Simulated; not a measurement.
# Rb2Li2Al2O8, a composed functional: a self-consistent calculation at fixed positions

Program: an electronic-structure code (development build), plane waves with its own PAW datasets. The cell is a known structure type with other elements put in, at an estimated volume. It was generated, and needn't be a real material.

## Input

Lengths are in Å, energies in eV and positions fractional. Keys for the starting density, mixing and convergence are left out.

```yaml
crystal:
  lattice:
    - [5.43429, 0.0, 0.0]
    - [-2.717145, 4.706237, 0.0]
    - [0.0, 0.0, 9.153751]
  atoms:
    - { symbol: Rb, position: [0.0, 0.0, 0.0] }
    - { symbol: Rb, position: [0.0, 0.0, 0.5] }
    - { symbol: Li, position: [0.3333, 0.6667, 0.183] }
    - { symbol: Li, position: [0.6667, 0.3333, 0.683] }
    - { symbol: Al, position: [0.3333, 0.6667, 0.7931] }
    - { symbol: Al, position: [0.6667, 0.3333, 0.2931] }
    - { symbol: O, position: [0.3333, 0.6667, 0.9706] }
    - { symbol: O, position: [0.6667, 0.3333, 0.4706] }
    - { symbol: O, position: [0.3951, 0.3567, 0.2357] }
    - { symbol: O, position: [0.6433, 0.0384, 0.2357] }
    - { symbol: O, position: [0.9616, 0.6049, 0.2357] }
    - { symbol: O, position: [0.3567, 0.3951, 0.7357] }
    - { symbol: O, position: [0.0384, 0.6433, 0.7357] }
    - { symbol: O, position: [0.6049, 0.9616, 0.7357] }
kpoints:
  mp_grid: { grid: [4, 4, 2], shift: [0.0, 0.0, 0.5] }
magnetization:
  spin_polarized: false
scf:
  occupations: { method: fermi_dirac, width: 0.027 }
  lower_state_search: "off"
hamiltonian:
  pseudopotentials: { kind: paw }
  xc: { exchange: b88, correlation: lyp }
basis:
  ecutwfc: 420
```

## Result

- Free energy: -12604.1814 eV per cell, -900.2987 eV per atom (its zero depends on the PAW datasets)
- Energy extrapolated to zero smearing: -12604.1393 eV per cell
- Valence electrons: 78
- k-points at the start of the run: 10
- Spin: not polarised

Electrons near each atom are the smooth valence density's integral over a sphere (radii in Å: Rb 1.40, Li 1.40, Al 1.40, O 0.95). The spheres may overlap, only waves up to 11 Å⁻¹ are summed, and the values aren't ionic charges.

| Atom | Electrons |
|---|---|
| Rb 1 | 7.45 |
| Rb 2 | 7.45 |
| Li 3 | 3.71 |
| Li 4 | 3.71 |
| Al 5 | 6.51 |
| Al 6 | 6.51 |
| O 7 | 5.59 |
| O 8 | 5.59 |
| O 9 | 5.59 |
| O 10 | 5.59 |
| O 11 | 5.59 |
| O 12 | 5.59 |
| O 13 | 5.59 |
| O 14 | 5.59 |

Long-wave Fourier components of the smooth valence density, as its integral over the cell times exp(-iG·r), in electrons:

| h k l | d, Å | Re | Im |
|---|---|---|---|
| 1 0 0 | 4.706 | -1.34 | 0.00 |
| 0 1 0 | 4.706 | -1.34 | 0.00 |
| 1 -1 0 | 4.706 | -1.35 | 0.00 |
| 0 0 2 | 4.577 | -14.9 | -4.01 |
| 0 1 1 | 4.186 | -4.42 | 10.7 |
| 0 1 -1 | 4.186 | 4.42 | 10.7 |
| 1 0 1 | 4.186 | 4.42 | -10.7 |
| 1 0 -1 | 4.186 | -4.42 | -10.7 |
| 1 -1 1 | 4.186 | -4.42 | 10.7 |
| 1 -1 -1 | 4.186 | 4.42 | 10.7 |
| 0 1 2 | 3.281 | 10.9 | 0.15 |
| 0 1 -2 | 3.281 | 10.9 | -0.15 |
| 1 0 2 | 3.281 | 10.9 | 0.15 |
| 1 0 -2 | 3.281 | 10.9 | -0.15 |

This state isn't known to be the ground state.
